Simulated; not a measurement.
# Tl3Hf2Se6, PBE: a self-consistent calculation at fixed positions

Program: an electronic-structure code (development build), plane waves with its own PAW datasets. The cell is a crystal's, with a point defect. It was generated, and needn't be a real material.

## Input

Lengths are in Å, energies in eV and positions fractional. Keys for the starting density, mixing and convergence are left out.

```yaml
crystal:
  lattice:
    - [8.17058, 0.041966, 0.023866]
    - [0.019974, 3.868618, 0.023084]
    - [-1.346449, 0.055573, 10.533267]
  atoms:
    - { symbol: Tl, position: [0.90875, 0.71809, 0.330123] }
    - { symbol: Tl, position: [0.777778, 0.266414, 0.99023] }
    - { symbol: Tl, position: [0.217436, 0.762591, 0.981028] }
    - { symbol: Hf, position: [0.397446, 0.270827, 0.349739] }
    - { symbol: Hf, position: [0.557159, 0.769404, 0.67105] }
    - { symbol: Se, position: [0.128946, 0.259216, 0.209393] }
    - { symbol: Se, position: [0.855866, 0.778997, 0.784901] }
    - { symbol: Se, position: [0.471458, 0.307733, 0.797791] }
    - { symbol: Se, position: [0.558441, 0.816942, 0.205351] }
    - { symbol: Se, position: [0.695753, 0.243585, 0.511992] }
    - { symbol: Se, position: [0.307143, 0.722063, 0.485918] }
kpoints:
  mp_grid: { grid: [3, 5, 2], shift: [0.0, 0.5, 0.0] }
magnetization:
  spin_polarized: false
scf:
  occupations: { method: fermi_dirac }
  lower_state_search: "off"
hamiltonian:
  pseudopotentials: { kind: paw }
  xc: pbe
basis:
  ecutwfc: 420
```

## Result

- Free energy: -98598.0689 eV per cell, -8963.4608 eV per atom (its zero depends on the PAW datasets)
- Energy extrapolated to zero smearing: -98598.0074 eV per cell
- Valence electrons: 187
- k-points at the start of the run: 16
- Spin: not polarised

Electrons near each atom are the smooth valence density's integral over a sphere (radii in Å: Tl 1.40, Hf 1.40, Se 1.40). The spheres may overlap, only waves up to 11 Å⁻¹ are summed, and the values aren't ionic charges.

| Atom | Electrons |
|---|---|
| Tl 1 | 11.17 |
| Tl 2 | 11.18 |
| Tl 3 | 11.13 |
| Hf 4 | 23.96 |
| Hf 5 | 24.02 |
| Se 6 | 15.08 |
| Se 7 | 14.94 |
| Se 8 | 15.25 |
| Se 9 | 14.93 |
| Se 10 | 14.99 |
| Se 11 | 15.27 |

Long-wave Fourier components of the smooth valence density, as its integral over the cell times exp(-iG·r), in electrons:

| h k l | d, Å | Re | Im |
|---|---|---|---|
| 0 0 1 | 10.537 | -22.8 | -6.90 |
| 1 0 0 | 8.107 | -47.4 | 4.22 |
| 1 0 -1 | 6.849 | 56.9 | 15.4 |
| 1 0 1 | 6.072 | -1.54 | -11.1 |
| 0 0 2 | 5.268 | -25.2 | 14.7 |
| 1 0 -2 | 4.691 | -1.56 | -11.8 |
| 1 0 2 | 4.187 | 25.3 | 0.32 |
| 2 0 0 | 4.054 | 6.27 | 9.55 |
| 2 0 -1 | 3.951 | -2.98 | -15.4 |
| 0 1 0 | 3.868 | -1.62 | 7.83 |
| 0 1 1 | 3.645 | -22.7 | -2.75 |
| 2 0 1 | 3.635 | -4.31 | -6.47 |
| 0 1 -1 | 3.617 | 28.6 | -2.07 |
| 0 0 3 | 3.512 | 3.23 | -3.48 |

This state isn't known to be the ground state.
